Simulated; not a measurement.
# Mg2In2, r2SCAN: a self-consistent calculation at fixed positions

Program: an electronic-structure code (development build), plane waves with its own PAW datasets. The cell matches entry 1538230 of the Crystallography Open Database, at 0.995 times its volume per atom.

## Input

Lengths are in Å, energies in eV and positions fractional. Keys for the starting density, mixing and convergence are left out.

```yaml
crystal:
  lattice:
    - [4.571901, 0.0, 0.0]
    - [0.0, 4.571901, 0.0]
    - [0.0, 0.0, 4.384234]
  atoms:
    - { symbol: Mg, position: [0.0, 0.5, 0.5] }
    - { symbol: Mg, position: [0.5, 0.0, 0.5] }
    - { symbol: In, position: [0.0, 0.0, 0.0] }
    - { symbol: In, position: [0.5, 0.5, 0.0] }
kpoints:
  mp_grid: { grid: [4, 4, 4], shift: [0.5, 0.5, 0.0] }
magnetization:
  spin_polarized: false
scf:
  occupations: { method: fermi_dirac }
  lower_state_search: "off"
hamiltonian:
  pseudopotentials: { kind: paw }
  xc: r2scan
basis:
  ecutwfc: 500
```

## Result

- Free energy: -15077.0731 eV per cell, -3769.2683 eV per atom (its zero depends on the PAW datasets)
- Energy extrapolated to zero smearing: -15077.0519 eV per cell
- Valence electrons: 46
- k-points at the start of the run: 9
- Spin: not polarised

Electrons near each atom are the smooth valence density's integral over a sphere (radii in Å: Mg 1.40, In 1.40). The spheres may overlap, only waves up to 11 Å⁻¹ are summed, and the values aren't ionic charges.

| Atom | Electrons |
|---|---|
| Mg 1 | 8.83 |
| Mg 2 | 8.83 |
| In 3 | 11.49 |
| In 4 | 11.49 |

Long-wave Fourier components of the smooth valence density, as its integral over the cell times exp(-iG·r), in electrons:

| h k l | d, Å | Re | Im |
|---|---|---|---|
| 0 0 1 | 4.384 | 3.29 | 0.00 |
| 1 1 0 | 3.233 | 1.61 | 0.00 |
| 1 -1 0 | 3.233 | 1.61 | 0.00 |
| 1 1 1 | 2.602 | 26.3 | 0.00 |
| 1 1 -1 | 2.602 | 26.3 | 0.00 |
| 1 -1 1 | 2.602 | 26.3 | 0.00 |
| 1 -1 -1 | 2.602 | 26.3 | 0.00 |
| 0 2 0 | 2.286 | 23.7 | 0.00 |
| 2 0 0 | 2.286 | 23.7 | 0.00 |
| 0 0 2 | 2.192 | 22.7 | 0.00 |
| 0 2 1 | 2.027 | -2.00 | 0.00 |
| 0 2 -1 | 2.027 | -2.00 | 0.00 |
| 2 0 1 | 2.027 | -2.00 | 0.00 |
| 2 0 -1 | 2.027 | -2.00 | 0.00 |

This state isn't known to be the ground state.
